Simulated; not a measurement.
# Ge2Ti2Y2, r2SCAN: a self-consistent calculation at fixed positions

Program: an electronic-structure code (development build), plane waves with its own PAW datasets. The cell is a slab in vacuum. It was generated, and needn't be a real material.

## Input

Lengths are in Å, energies in eV and positions fractional. Keys for the starting density, mixing and convergence are left out.

```yaml
crystal:
  lattice:
    - [4.048119, 0.0, 0.0]
    - [1.90377, -9.611938, 0.0]
    - [0.0, 0.0, 13.013689]
  atoms:
    - { symbol: Ge, position: [0.158576, 0.548099, 0.193864] }
    - { symbol: Ge, position: [0.913326, 0.094782, 0.151386] }
    - { symbol: Ti, position: [0.200594, 0.84296, 0.167941] }
    - { symbol: Ti, position: [0.525787, 0.935228, 0.030558] }
    - { symbol: "Y", position: [0.384732, 0.266902, 0.032302] }
    - { symbol: "Y", position: [0.684225, 0.597731, 0.00672] }
kpoints:
  mp_grid: { grid: [5, 2, 1], shift: [0.5, 0.0, 0.0] }
magnetization:
  spin_polarized: false
scf:
  occupations: { method: fermi_dirac }
  lower_state_search: "off"
hamiltonian:
  pseudopotentials: { kind: paw }
  xc: r2scan
basis:
  ecutwfc: 500
```

## Result

- Free energy: -21327.6919 eV per cell, -3554.6153 eV per atom (its zero depends on the PAW datasets)
- Energy extrapolated to zero smearing: -21327.5155 eV per cell
- Valence electrons: 74
- k-points at the start of the run: 6
- Spin: not polarised

Electrons near each atom are the smooth valence density's integral over a sphere (radii in Å: Ge 1.40, Ti 1.40, Y 1.40). The spheres may overlap, only waves up to 11 Å⁻¹ are summed, and the values aren't ionic charges.

| Atom | Electrons |
|---|---|
| Ge 1 | 12.58 |
| Ge 2 | 12.89 |
| Ti 3 | 10.66 |
| Ti 4 | 10.65 |
| Y 5 | 8.69 |
| Y 6 | 8.70 |

Long-wave Fourier components of the smooth valence density, as the integral over the cell of the density times exp(-iG·r), in electrons:

| h k l | d, Å | Re | Im |
|---|---|---|---|
| 0 0 1 | 13.014 | 50.4 | -39.0 |
| 0 1 0 | 9.612 | 5.63 | 6.09 |
| 0 1 1 | 7.732 | 10.9 | -1.54 |
| 0 1 -1 | 7.732 | 1.42 | 5.78 |
| 0 0 2 | 6.507 | 7.81 | -38.1 |
| 0 1 2 | 5.388 | 5.63 | -13.1 |
| 0 1 -2 | 5.388 | 1.97 | 5.65 |
| 0 2 0 | 4.806 | 12.1 | -7.73 |
| 0 2 1 | 4.508 | -0.85 | -12.3 |
| 0 2 -1 | 4.508 | 12.2 | 6.23 |
| 0 0 3 | 4.338 | -9.25 | -8.22 |
| 1 0 0 | 3.971 | 2.13 | -8.63 |
| 0 1 3 | 3.954 | -8.70 | -14.0 |
| 0 1 -3 | 3.954 | 0.82 | 8.17 |

This state isn't known to be the ground state.
